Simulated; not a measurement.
# Ni2Cl4, PBEsol +U with spin-orbit coupling: a self-consistent calculation at fixed positions

Program: an electronic-structure code (development build), plane waves with its own PAW datasets. The cell is a known structure type with other elements put in, at an estimated volume. It was generated, and needn't be a real material.

## Input

Lengths are in Å, energies in eV and positions fractional. Keys for the starting density, mixing and convergence are left out.

```yaml
crystal:
  lattice:
    - [5.54941374, 0.0, 0.0]
    - [0.0, 5.54941374, 0.0]
    - [0.0, 0.0, 3.64791643]
  atoms:
    - { symbol: Ni, position: [0.0, 0.0, 0.0] }
    - { symbol: Ni, position: [0.5, 0.5, 0.5] }
    - { symbol: Cl, position: [0.304, 0.304, 0.0] }
    - { symbol: Cl, position: [0.696, 0.696, 0.0] }
    - { symbol: Cl, position: [0.804, 0.196, 0.5] }
    - { symbol: Cl, position: [0.196, 0.804, 0.5] }
kpoints:
  mp_grid: { grid: [3, 3, 5], shift: [0.5, 0.5, 0.0] }
magnetization:
  noncollinear: true
  spin_orbit: true
scf:
  occupations: { method: fermi_dirac }
hamiltonian:
  pseudopotentials: { kind: paw_fr }
  xc: pbesol
  hubbard:
    projectors: all-electron-ortho-atomic
    sites: [{ species: Ni, l: d, u_eff: 4.07 }]
basis:
  ecutwfc: 420
```

## Result

- Free energy: -15853.2113 eV per cell, -2642.2019 eV per atom (its zero depends on the PAW datasets)
- Energy extrapolated to zero smearing: -15853.1945 eV per cell
- Valence electrons: 64
- k-points at the start of the run: 9
- Spin: spinor wavefunctions, with every site's spin moment under 0.01 μB

Electrons near each atom are the smooth valence density's integral over a sphere (radii in Å: Ni 1.38, Cl 1.28). The spheres may overlap, only waves up to 11 Å⁻¹ are summed, and the values aren't ionic charges.

| Atom | Electrons |
|---|---|
| Ni 1 | 17.45 |
| Ni 2 | 17.45 |
| Cl 3 | 6.22 |
| Cl 4 | 6.22 |
| Cl 5 | 6.22 |
| Cl 6 | 6.22 |

Eigenvalues of the Hubbard occupation matrices (spin and orbital together):

- Ni 1 3d: 0.36 0.36 0.96 0.96 0.99 0.99 0.99 0.99 0.99 0.99
- Ni 2 3d: 0.36 0.36 0.96 0.96 0.99 0.99 0.99 0.99 0.99 0.99

Long-wave Fourier components of the smooth valence density, as its integral over the cell times exp(-iG·r), in electrons:

| h k l | d, Å | Re | Im |
|---|---|---|---|
| 1 1 0 | 3.924 | 31.8 | 0.00 |
| 1 -1 0 | 3.924 | 31.8 | 0.00 |
| 0 1 1 | 3.048 | 22.5 | 0.00 |
| 0 1 -1 | 3.048 | 22.5 | 0.00 |
| 1 0 1 | 3.048 | 22.5 | 0.00 |
| 1 0 -1 | 3.048 | 22.5 | 0.00 |
| 0 2 0 | 2.775 | 16.5 | 0.00 |
| 2 0 0 | 2.775 | 16.5 | 0.00 |
| 1 1 1 | 2.672 | -10.2 | 0.00 |
| 1 1 -1 | 2.672 | -10.2 | 0.00 |
| 1 -1 1 | 2.672 | 10.2 | 0.00 |
| 1 -1 -1 | 2.672 | 10.2 | 0.00 |
| 1 2 0 | 2.482 | 5.95 | 0.00 |
| 1 -2 0 | 2.482 | -5.95 | 0.00 |

A later search on this cell and these settings reached a state 323 meV per atom lower, so the state above isn't the ground state.
